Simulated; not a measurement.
# H3CaNi, HSE06: a self-consistent calculation at fixed positions

Program: an electronic-structure code (development build), plane waves with its own PAW datasets. The cell matches entry 1528847 of the Crystallography Open Database, at 1.006 times its volume per atom.

## Input

Lengths are in Å, energies in eV and positions fractional. Keys for the starting density, mixing and convergence are left out.

```yaml
crystal:
  lattice:
    - [3.557457, 0.0, 0.0]
    - [0.0, 3.557457, 0.0]
    - [0.0, 0.0, 3.557457]
  atoms:
    - { symbol: H, position: [0.5, 0.0, 0.0] }
    - { symbol: H, position: [0.0, 0.5, 0.0] }
    - { symbol: H, position: [0.0, 0.0, 0.5] }
    - { symbol: Ca, position: [0.5, 0.5, 0.5] }
    - { symbol: Ni, position: [0.0, 0.0, 0.0] }
kpoints:
  mp_grid: { grid: [3, 3, 3], shift: [0, 0, 0] }
magnetization:
  spin_polarized: false
scf:
  occupations: { method: fermi_dirac }
hamiltonian:
  pseudopotentials: { kind: paw }
  xc: hse06
basis:
  ecutwfc: 420
```

## Result

The hybrid ran on the mesh above. Its free energy and density were then corrected to a 5×5×5 mesh, by adding the change that a PBE run showed between the two meshes.

- Free energy: -7705.2831 eV per cell, -1541.0566 eV per atom (its zero depends on the PAW datasets)
- Valence electrons: 31
- k-points at the start of the run: 4
- Spin: not polarised

Electrons near each atom are the smooth valence density's integral over a sphere (radii in Å: H 0.66, Ca 1.40, Ni 1.38). The spheres may overlap, only waves up to 11 Å⁻¹ are summed, and the values aren't ionic charges.

| Atom | Electrons |
|---|---|
| H 1 | 0.67 |
| H 2 | 0.67 |
| H 3 | 0.67 |
| Ca 4 | 8.54 |
| Ni 5 | 17.97 |

Long-wave Fourier components of the smooth valence density, as its integral over the cell times exp(-iG·r), in electrons:

| h k l | d, Å | Re | Im |
|---|---|---|---|
| 0 0 1 | 3.558 | 9.12 | 0.00 |
| 0 1 0 | 3.558 | 9.12 | 0.00 |
| 1 0 0 | 3.558 | 9.12 | 0.00 |
| 0 1 1 | 2.515 | 16.6 | 0.00 |
| 0 1 -1 | 2.515 | 16.6 | 0.00 |
| 1 0 1 | 2.515 | 16.6 | 0.00 |
| 1 0 -1 | 2.515 | 16.6 | 0.00 |
| 1 1 0 | 2.515 | 16.6 | 0.00 |
| 1 -1 0 | 2.515 | 16.6 | 0.00 |
| 1 1 1 | 2.054 | 5.62 | 0.00 |
| 1 1 -1 | 2.054 | 5.62 | 0.00 |
| 1 -1 1 | 2.054 | 5.62 | 0.00 |
| 1 -1 -1 | 2.054 | 5.62 | 0.00 |
| 0 0 2 | 1.779 | 13.5 | 0.00 |

This state isn't known to be the ground state.
